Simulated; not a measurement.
# Co2O4H2, r2SCAN +U: a self-consistent calculation at fixed positions

Program: an electronic-structure code (development build), plane waves with its own PAW datasets. The cell is a known structure type with other elements put in, at an estimated volume. It was generated, and needn't be a real material.

## Input

Lengths are in Å, energies in eV and positions fractional. Keys for the starting density, mixing and convergence are left out.

```yaml
crystal:
  lattice:
    - [3.06568932, 0.0, 0.0]
    - [1.53284466, -6.25620255, 0.0]
    - [0.0, 0.0, -3.87055749]
  atoms:
    - { symbol: Co, position: [0.686, 0.628, 0.75] }
    - { symbol: Co, position: [0.314, 0.372, 0.25] }
    - { symbol: O, position: [0.2852, 0.4296, 0.7074] }
    - { symbol: O, position: [0.7148, 0.5704, 0.2074] }
    - { symbol: O, position: [0.0738, 0.8524, 0.7098] }
    - { symbol: O, position: [0.9262, 0.1476, 0.2098] }
    - { symbol: H, position: [0.005434, 0.989131, 0.59239] }
    - { symbol: H, position: [0.994566, 0.010869, 0.09239] }
kpoints:
  mp_grid: { grid: [6, 3, 5], shift: [0.5, 0.5, 0.5] }
magnetization:
  spin_polarized: true
scf:
  occupations: { method: cold, width: 0.067 }
hamiltonian:
  pseudopotentials: { kind: paw }
  xc: r2scan
  hubbard:
    projectors: all-electron-ortho-atomic
    sites: [{ species: Co, l: d, u: 2.58, j: 0.93 }]
basis:
  ecutwfc: 500
```

## Result

- Free energy: -12566.2703 eV per cell, -1570.7838 eV per atom (its zero depends on the PAW datasets)
- Energy extrapolated to zero smearing: -12566.2703 eV per cell
- Valence electrons: 60
- k-points at the start of the run: 27
- Spin: collinear
- Total spin moment of the cell: about 0.0 μB

Electrons near each atom are the smooth valence density's integral over a sphere (radii in Å: Co 1.39, O 0.95, H 0.66). The spheres may overlap, only waves up to 11 Å⁻¹ are summed, and the values aren't ionic charges. The spin moments are the program's own, from other spheres that don't overlap.

| Atom | Electrons | Spin moment, μB |
|---|---|---|
| Co 1 | 17.02 | 0.03 |
| Co 2 | 17.02 | 0.03 |
| O 3 | 5.76 | -0.05 |
| O 4 | 5.76 | -0.05 |
| O 5 | 5.85 | 0.02 |
| O 6 | 5.85 | 0.02 |
| H 7 | 1.04 | 0.00 |
| H 8 | 1.04 | 0.00 |

Long-wave Fourier components of the smooth valence density, as the integral over the cell of the density times exp(-iG·r), in electrons:

| h k l | d, Å | Re | Im |
|---|---|---|---|
| 0 1 0 | 6.256 | -23.2 | 0.00 |
| 0 1 1 | 3.292 | -22.0 | -0.93 |
| 0 1 -1 | 3.292 | 22.0 | -0.93 |
| 0 2 0 | 3.128 | 3.31 | 0.00 |
| 1 0 0 | 2.978 | -2.51 | 0.00 |
| 1 1 0 | 2.978 | -2.50 | 0.00 |
| 1 2 0 | 2.470 | 27.6 | 0.00 |
| 1 -1 0 | 2.470 | 27.6 | 0.00 |
| 0 2 1 | 2.433 | 9.09 | -3.48 |
| 0 2 -1 | 2.433 | -9.09 | -3.48 |
| 1 0 1 | 2.360 | -9.66 | 2.81 |
| 1 0 -1 | 2.360 | 9.66 | 2.81 |
| 1 1 1 | 2.360 | 9.66 | -2.83 |
| 1 1 -1 | 2.360 | -9.66 | -2.83 |

This state isn't known to be the ground state.
